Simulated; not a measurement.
# Cr4V2C4, a composed functional: a self-consistent calculation at fixed positions

Program: an electronic-structure code (development build), plane waves with its own PAW datasets. The cell is strained, with displaced atoms. It was generated, and needn't be a real material.

## Input

Lengths are in Å, energies in eV and positions fractional. Keys for the starting density, mixing and convergence are left out.

```yaml
crystal:
  lattice:
    - [2.818148, -0.028136, -0.038642]
    - [1.454836, -4.728621, -0.050682]
    - [0.094763, -0.047285, -6.833089]
  atoms:
    - { symbol: Cr, position: [0.24088, 0.703277, 0.940397] }
    - { symbol: Cr, position: [0.880657, 0.308699, 0.43166] }
    - { symbol: Cr, position: [0.886346, 0.260521, 0.080292] }
    - { symbol: Cr, position: [0.168263, 0.718912, 0.564896] }
    - { symbol: V, position: [0.467259, 0.221428, 0.744854] }
    - { symbol: V, position: [0.565884, 0.804245, 0.285154] }
    - { symbol: C, position: [0.711457, 0.514197, 0.75873] }
    - { symbol: C, position: [0.253651, 0.500278, 0.234382] }
    - { symbol: C, position: [0.53607, 0.982378, 0.990377] }
    - { symbol: C, position: [0.498487, 0.002704, 0.503809] }
kpoints:
  mp_grid: { grid: [7, 4, 3], shift: [0.5, 0.5, 0.0] }
magnetization:
  spin_polarized: false
scf:
  occupations: { method: fermi_dirac, width: 0.0751 }
  lower_state_search: "off"
hamiltonian:
  pseudopotentials: { kind: paw }
  xc: { exchange: rpw86, correlation: lyp }
basis:
  ecutwfc: 420
```

## Result

- Free energy: -20491.4138 eV per cell, -2049.1414 eV per atom (its zero depends on the PAW datasets)
- Energy extrapolated to zero smearing: -20491.3460 eV per cell
- Valence electrons: 98
- k-points at the start of the run: 42
- Spin: not polarised

Electrons near each atom are the smooth valence density's integral over a sphere (radii in Å: Cr 1.40, V 1.40, C 1.06). The spheres may overlap, only waves up to 11 Å⁻¹ are summed, and the values aren't ionic charges.

| Atom | Electrons |
|---|---|
| Cr 1 | 14.55 |
| Cr 2 | 14.28 |
| Cr 3 | 14.22 |
| Cr 4 | 14.47 |
| V 5 | 13.45 |
| V 6 | 13.52 |
| C 7 | 4.26 |
| C 8 | 4.07 |
| C 9 | 4.20 |
| C 10 | 4.39 |

Long-wave Fourier components of the smooth valence density, as its integral over the cell times exp(-iG·r), in electrons:

| h k l | d, Å | Re | Im |
|---|---|---|---|
| 0 0 1 | 6.831 | -2.71 | -1.16 |
| 0 1 0 | 4.713 | -5.17 | 0.27 |
| 0 1 1 | 3.904 | 1.63 | -2.97 |
| 0 1 -1 | 3.856 | -0.23 | -0.49 |
| 0 0 2 | 3.415 | 9.17 | 1.96 |
| 0 1 2 | 2.783 | -4.96 | 2.13 |
| 0 1 -2 | 2.748 | 3.92 | 4.19 |
| 1 1 0 | 2.713 | 11.4 | -4.67 |
| 1 0 0 | 2.685 | -1.81 | -2.74 |
| 1 1 1 | 2.548 | -13.5 | 4.08 |
| 1 0 1 | 2.518 | 9.73 | -6.69 |
| 1 1 -1 | 2.496 | 21.8 | -3.71 |
| 1 0 -1 | 2.480 | -12.8 | 3.37 |
| 0 2 0 | 2.357 | -32.0 | 0.95 |

This state isn't known to be the ground state.
